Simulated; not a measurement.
# SeBi, PBE: a self-consistent calculation at fixed positions

Program: an electronic-structure code (development build), plane waves with its own PAW datasets. The cell is a known structure type with other elements put in, then strained and with its atoms displaced. It was generated, and needn't be a real material.

## Input

Lengths are in Å, energies in eV and positions fractional. Keys for the starting density, mixing and convergence are left out.

```yaml
crystal:
  lattice:
    - [0.087128, 3.188654, 3.20265]
    - [3.200732, 0.077082, 3.212696]
    - [3.243841, 3.241809, 0.033974]
  atoms:
    - { symbol: Se, position: [0.502123, 0.501888, 0.516614] }
    - { symbol: Bi, position: [0.006338, 0.987522, 0.985024] }
kpoints:
  mp_grid: { grid: [5, 5, 5], shift: [0.5, 0.5, 0.5] }
magnetization:
  spin_polarized: false
scf:
  occupations: { method: fermi_dirac }
  lower_state_search: "off"
hamiltonian:
  pseudopotentials: { kind: paw }
  xc: pbe
basis:
  ecutwfc: 420
```

## Result

- Free energy: -17865.8841 eV per cell, -8932.9421 eV per atom (its zero depends on the PAW datasets)
- Energy extrapolated to zero smearing: -17865.8605 eV per cell
- Valence electrons: 31
- k-points at the start of the run: 63
- Spin: not polarised

Electrons near each atom are the smooth valence density's integral over a sphere (radii in Å: Se 1.40, Bi 1.40). The spheres may overlap, only waves up to 11 Å⁻¹ are summed, and the values aren't ionic charges.

| Atom | Electrons |
|---|---|
| Se 1 | 14.80 |
| Bi 2 | 12.61 |

Long-wave Fourier components of the smooth valence density, as its integral over the cell times exp(-iG·r), in electrons:

| h k l | d, Å | Re | Im |
|---|---|---|---|
| 1 1 1 | 3.750 | -2.68 | 2.85 |
| 0 0 1 | 3.698 | -2.72 | 2.16 |
| 0 1 0 | 3.631 | -2.80 | 0.87 |
| 1 0 0 | 3.616 | -2.79 | -0.21 |
| 1 1 0 | 3.190 | 19.6 | 0.04 |
| 0 1 1 | 3.176 | 19.3 | 0.11 |
| 1 0 1 | 3.175 | 19.4 | -0.88 |
| 1 1 2 | 2.293 | 14.0 | -0.80 |
| 1 2 1 | 2.267 | 14.0 | -0.09 |
| 2 1 1 | 2.258 | 14.0 | -0.74 |
| 0 1 -1 | 2.242 | 14.0 | 0.72 |
| 1 0 -1 | 2.236 | 13.9 | 0.07 |
| 1 -1 0 | 2.201 | 13.7 | -0.62 |
| 1 2 2 | 1.947 | -3.29 | 3.09 |

This state isn't known to be the ground state.
